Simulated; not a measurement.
# Ca2Al2F10Ga, PBE: a self-consistent calculation at fixed positions

Program: an electronic-structure code (development build), plane waves with its own PAW datasets. The cell is a crystal's, with a point defect. It was generated, and needn't be a real material.

## Input

Lengths are in Å, energies in eV and positions fractional. Keys for the starting density, mixing and convergence are left out.

```yaml
crystal:
  lattice:
    - [4.501426, 3.197274, -0.084007]
    - [4.548763, -3.262559, -0.063659]
    - [3.344071, -0.001861, -6.868632]
  atoms:
    - { symbol: Ca, position: [0.522715, 0.415892, 0.79352] }
    - { symbol: Ca, position: [0.435447, 0.482098, 0.252768] }
    - { symbol: Al, position: [0.006956, 0.983411, 0.998951] }
    - { symbol: Al, position: [0.968424, 0.008728, 0.514994] }
    - { symbol: F, position: [0.934239, 0.055156, 0.755699] }
    - { symbol: F, position: [0.03981, 0.967853, 0.225423] }
    - { symbol: F, position: [0.765759, 0.269507, 0.029691] }
    - { symbol: F, position: [0.713682, 0.252206, 0.47461] }
    - { symbol: F, position: [0.316885, 0.718426, 0.954397] }
    - { symbol: F, position: [0.285025, 0.738291, 0.54069] }
    - { symbol: F, position: [0.784748, 0.787148, 0.10629] }
    - { symbol: F, position: [0.212833, 0.241983, 0.407612] }
    - { symbol: F, position: [0.240089, 0.201378, 0.87409] }
    - { symbol: F, position: [0.82805, 0.751757, 0.60921] }
    - { symbol: Ga, position: [0.053969, 0.495211, 0.078465] }
kpoints:
  mp_grid: { grid: [4, 4, 3], shift: [0.0, 0.0, 0.0] }
magnetization:
  spin_polarized: false
scf:
  occupations: { method: fermi_dirac }
  lower_state_search: "off"
hamiltonian:
  pseudopotentials: { kind: paw }
  xc: pbe
basis:
  ecutwfc: 420
```

## Result

- Free energy: -16590.3850 eV per cell, -1106.0257 eV per atom (its zero depends on the PAW datasets)
- Energy extrapolated to zero smearing: -16590.3102 eV per cell
- Valence electrons: 109
- k-points at the start of the run: 26
- Spin: not polarised

Electrons near each atom are the smooth valence density's integral over a sphere (radii in Å: Ca 1.40, Al 1.40, F 0.96, Ga 1.40). The spheres may overlap, only waves up to 11 Å⁻¹ are summed, and the values aren't ionic charges.

| Atom | Electrons |
|---|---|
| Ca 1 | 8.62 |
| Ca 2 | 8.83 |
| Al 3 | 5.04 |
| Al 4 | 4.70 |
| F 5 | 6.79 |
| F 6 | 6.78 |
| F 7 | 6.81 |
| F 8 | 6.81 |
| F 9 | 6.82 |
| F 10 | 6.72 |
| F 11 | 6.85 |
| F 12 | 6.80 |
| F 13 | 6.80 |
| F 14 | 6.80 |
| Ga 15 | 12.64 |

Long-wave Fourier components of the smooth valence density, as its integral over the cell times exp(-iG·r), in electrons:

| h k l | d, Å | Re | Im |
|---|---|---|---|
| 0 0 1 | 6.813 | 12.8 | -3.15 |
| 0 1 0 | 5.083 | -9.01 | -5.95 |
| 1 0 0 | 5.005 | 12.4 | -4.82 |
| 0 1 1 | 4.762 | -8.43 | 6.06 |
| 1 0 1 | 4.729 | 4.07 | -7.30 |
| 1 1 1 | 4.471 | -2.77 | 5.49 |
| 1 1 0 | 4.036 | 17.9 | 9.00 |
| 0 1 -1 | 3.618 | -9.09 | -6.04 |
| 1 0 -1 | 3.575 | 9.12 | 3.85 |
| 1 1 2 | 3.497 | -0.02 | 4.07 |
| 0 0 2 | 3.406 | 9.44 | -6.37 |
| 0 1 2 | 3.287 | 17.1 | 7.13 |
| 1 0 2 | 3.286 | 21.7 | -15.2 |
| 1 -1 0 | 3.230 | 12.4 | 3.64 |

This state isn't known to be the ground state.
